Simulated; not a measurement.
# Pb2Li2, PBE0 with spin-orbit coupling: a self-consistent calculation at fixed positions

Program: an electronic-structure code (development build), plane waves with its own PAW datasets. The cell is a known structure type with other elements put in, then strained and with its atoms displaced. It was generated, and needn't be a real material.

## Input

Lengths are in Å, energies in eV and positions fractional. Keys for the starting density, mixing and convergence are left out.

```yaml
crystal:
  lattice:
    - [-0.00325, 3.368637, 3.374097]
    - [3.374379, 0.003844, 3.367003]
    - [3.36925, 3.356412, 0.008974]
  atoms:
    - { symbol: Pb, position: [0.394242, 0.57622, 0.455778] }
    - { symbol: Pb, position: [0.977856, 0.043241, 0.938785] }
    - { symbol: Li, position: [0.304007, 0.304644, 0.217844] }
    - { symbol: Li, position: [0.775454, 0.792849, 0.817568] }
kpoints:
  mp_grid: { grid: [3, 3, 3], shift: [0, 0, 0] }
magnetization:
  noncollinear: true
  spin_orbit: true
scf:
  occupations: { method: cold, width: 0.0113 }
hamiltonian:
  pseudopotentials: { kind: paw_fr }
  xc: pbe0
basis:
  ecutwfc: 420
```

## Result

The hybrid ran on the mesh above. Its free energy and density were then corrected to a 5×5×5 mesh, by adding the change that a PBE run showed between the two meshes.

- Free energy: -24244.7263 eV per cell, -6061.1816 eV per atom (its zero depends on the PAW datasets)
- Valence electrons: 34
- k-points at the start of the run: 14
- Spin: spinor wavefunctions, with every site's spin moment under 0.01 μB

Electrons near each atom are the smooth valence density's integral over a sphere (radii in Å: Pb 1.40, Li 1.40). The spheres may overlap, only waves up to 11 Å⁻¹ are summed, and the values aren't ionic charges.

| Atom | Electrons |
|---|---|
| Pb 1 | 12.23 |
| Pb 2 | 12.21 |
| Li 3 | 3.00 |
| Li 4 | 3.21 |

Long-wave Fourier components of the smooth valence density, as its integral over the cell times exp(-iG·r), in electrons:

| h k l | d, Å | Re | Im |
|---|---|---|---|
| 1 0 0 | 3.896 | 1.55 | -4.40 |
| 1 1 1 | 3.891 | 0.06 | -1.36 |
| 0 1 0 | 3.885 | 0.54 | 1.89 |
| 0 0 1 | 3.877 | 0.99 | 0.80 |
| 0 1 1 | 3.373 | 13.2 | 0.83 |
| 1 1 0 | 3.366 | 13.3 | 2.54 |
| 1 0 1 | 3.361 | 8.62 | 12.4 |
| 2 1 1 | 2.384 | 9.47 | 4.65 |
| 1 -1 0 | 2.384 | 10.7 | 7.52 |
| 1 2 1 | 2.383 | 13.0 | -2.81 |
| 1 0 -1 | 2.382 | 13.5 | 0.33 |
| 1 1 2 | 2.378 | 10.6 | 5.11 |
| 0 1 -1 | 2.373 | 11.5 | -7.82 |
| 1 -1 -1 | 2.035 | 2.59 | -2.98 |

This state isn't known to be the ground state.
